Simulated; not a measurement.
# Na2O8V2Ca2, r2SCAN: a self-consistent calculation at fixed positions

Program: an electronic-structure code (development build), plane waves with its own PAW datasets. The cell is strained, with displaced atoms. It was generated, and needn't be a real material.

## Input

Lengths are in Å, energies in eV and positions fractional. Keys for the starting density, mixing and convergence are left out.

```yaml
crystal:
  lattice:
    - [2.93497786, 4.5609442, 0.03653279]
    - [2.95760693, -4.57527228, 0.03343616]
    - [-0.08506123, -0.00238361, -7.0560814]
  atoms:
    - { symbol: Na, position: [0.48521994, 0.50415116, 0.99518427] }
    - { symbol: Na, position: [0.50358488, 0.4885297, 0.51283572] }
    - { symbol: O, position: [0.24804563, 0.74808382, 0.44705145] }
    - { symbol: O, position: [0.76268081, 0.26988187, 0.95152056] }
    - { symbol: O, position: [0.7444698, 0.23795046, 0.55420238] }
    - { symbol: O, position: [0.25937991, 0.74838302, 0.06067669] }
    - { symbol: O, position: [0.71805459, 0.81521953, 0.73942998] }
    - { symbol: O, position: [0.29311412, 0.17562198, 0.24333376] }
    - { symbol: O, position: [0.81023472, 0.70362155, 0.25427857] }
    - { symbol: O, position: [0.17240927, 0.28928473, 0.75202488] }
    - { symbol: V, position: [0.84099389, 0.14733379, 0.75354342] }
    - { symbol: V, position: [0.16542006, 0.86200269, 0.24562466] }
    - { symbol: Ca, position: [0.1610843, 0.81858664, 0.75946955] }
    - { symbol: Ca, position: [0.83692361, 0.20289636, 0.25538314] }
kpoints:
  mp_grid: { grid: [4, 4, 3], shift: [0.0, 0.5, 0.5] }
magnetization:
  spin_polarized: false
scf:
  occupations: { method: fermi_dirac }
  lower_state_search: "off"
hamiltonian:
  pseudopotentials: { kind: paw }
  xc: r2scan
basis:
  ecutwfc: 500
```

## Result

- Free energy: -17019.5904 eV per cell, -1215.6850 eV per atom (its zero depends on the PAW datasets)
- Energy extrapolated to zero smearing: -17019.5904 eV per cell
- Valence electrons: 112
- k-points at the start of the run: 24
- Spin: not polarised

Electrons near each atom are the smooth valence density's integral over a sphere (radii in Å: Na 1.40, O 0.95, V 1.40, Ca 1.40). The spheres may overlap, only waves up to 11 Å⁻¹ are summed, and the values aren't ionic charges.

| Atom | Electrons |
|---|---|
| Na 1 | 8.46 |
| Na 2 | 8.43 |
| O 3 | 5.77 |
| O 4 | 5.79 |
| O 5 | 5.83 |
| O 6 | 5.87 |
| O 7 | 5.81 |
| O 8 | 5.91 |
| O 9 | 5.70 |
| O 10 | 5.81 |
| V 11 | 15.83 |
| V 12 | 15.93 |
| Ca 13 | 8.45 |
| Ca 14 | 8.47 |

Long-wave Fourier components of the smooth valence density, as its integral over the cell times exp(-iG·r), in electrons:

| h k l | d, Å | Re | Im |
|---|---|---|---|
| 0 0 1 | 7.055 | 0.53 | 0.48 |
| 0 1 0 | 4.962 | 4.23 | -0.87 |
| 1 0 0 | 4.940 | 5.44 | -0.29 |
| 1 -1 0 | 4.568 | -5.55 | -0.46 |
| 0 1 -1 | 4.097 | -10.8 | 0.92 |
| 1 0 -1 | 4.086 | 13.1 | -2.65 |
| 0 1 1 | 4.022 | 9.41 | 0.02 |
| 1 0 1 | 4.008 | -11.9 | -1.40 |
| 1 -1 -1 | 3.836 | 19.8 | -1.25 |
| 1 -1 1 | 3.833 | -20.5 | 2.66 |
| 0 0 2 | 3.527 | -20.7 | -0.97 |
| 1 1 0 | 2.946 | 40.4 | -1.85 |
| 0 1 -2 | 2.902 | -29.0 | -0.03 |
| 1 0 -2 | 2.899 | -28.5 | -2.27 |

This state isn't known to be the ground state.
